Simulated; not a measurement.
# TeNi3O6, PBE +U: a self-consistent calculation at fixed positions

Program: an electronic-structure code (development build), plane waves with its own PAW datasets. The cell matches entry 1538359 of the Crystallography Open Database, at 0.994 times its volume per atom.

## Input

Lengths are in Å, energies in eV and positions fractional. Keys for the starting density, mixing and convergence are left out.

```yaml
crystal:
  lattice:
    - [2.54635097, 1.47013721, 4.57574729]
    - [-2.54635097, 1.47013721, 4.57574729]
    - [0.0, -2.94027441, 4.57574729]
  atoms:
    - { symbol: Te, position: [0.148, 0.148, 0.148] }
    - { symbol: Ni, position: [0.648, 0.648, 0.648] }
    - { symbol: Ni, position: [0.352, 0.352, 0.352] }
    - { symbol: O, position: [0.444, 0.056, 0.75] }
    - { symbol: O, position: [0.75, 0.444, 0.056] }
    - { symbol: O, position: [0.056, 0.75, 0.444] }
    - { symbol: Ni, position: [0.852, 0.852, 0.852] }
    - { symbol: O, position: [0.556, 0.944, 0.25] }
    - { symbol: O, position: [0.25, 0.556, 0.944] }
    - { symbol: O, position: [0.944, 0.25, 0.556] }
kpoints:
  mp_grid: { grid: [4, 4, 4], shift: [0.0, 0.0, 0.0] }
magnetization:
  spin_polarized: true
scf:
  occupations: { method: fermi_dirac, width: 0.0313 }
hamiltonian:
  pseudopotentials: { kind: paw }
  xc: pbe
  hubbard:
    projectors: atomic
    sites:
      - { species: Ni, l: d, u_eff: 5.88 }
      - { species: O, l: p, u_eff: 5.98 }
basis:
  ecutwfc: 420
```

## Result

- Free energy: -27884.5892 eV per cell, -2788.4589 eV per atom (its zero depends on the PAW datasets)
- Energy extrapolated to zero smearing: -27884.5892 eV per cell
- Valence electrons: 106
- k-points at the start of the run: 14
- Spin: collinear
- Total spin moment of the cell: about 2.0 μB

Electrons near each atom are the smooth valence density's integral over a sphere (radii in Å: Te 1.40, Ni 1.38, O 0.95). The spheres may overlap, only waves up to 11 Å⁻¹ are summed, and the values aren't ionic charges. The spin moments are the program's own, from other spheres that don't overlap.

| Atom | Electrons | Spin moment, μB |
|---|---|---|
| Te 1 | 14.46 | 0.01 |
| Ni 2 | 17.69 | 1.73 |
| Ni 3 | 17.80 | 1.73 |
| O 4 | 5.80 | 0.01 |
| O 5 | 5.80 | 0.01 |
| O 6 | 5.80 | 0.01 |
| Ni 7 | 17.82 | -1.72 |
| O 8 | 5.78 | 0.04 |
| O 9 | 5.78 | 0.04 |
| O 10 | 5.78 | 0.04 |

Long-wave Fourier components of the smooth valence density, as its integral over the cell times exp(-iG·r), in electrons:

| h k l | d, Å | Re | Im |
|---|---|---|---|
| 1 1 1 | 4.576 | 3.36 | 1.42 |
| 0 0 1 | 4.199 | -2.29 | 3.03 |
| 0 1 0 | 4.199 | -2.29 | 3.03 |
| 1 0 0 | 4.199 | -2.29 | 3.03 |
| 0 1 1 | 3.710 | -18.6 | 3.90 |
| 1 0 1 | 3.710 | -18.6 | 3.90 |
| 1 1 0 | 3.710 | -18.6 | 3.90 |
| 1 1 2 | 2.708 | -36.3 | -2.44 |
| 1 2 1 | 2.708 | -36.3 | -2.44 |
| 2 1 1 | 2.708 | -36.3 | -2.44 |
| 0 1 -1 | 2.546 | 33.2 | -0.05 |
| 1 0 -1 | 2.546 | 33.2 | 0.05 |
| 1 -1 0 | 2.546 | 33.2 | -0.05 |
| 1 2 2 | 2.331 | 0.26 | -4.45 |

This state isn't known to be the ground state.
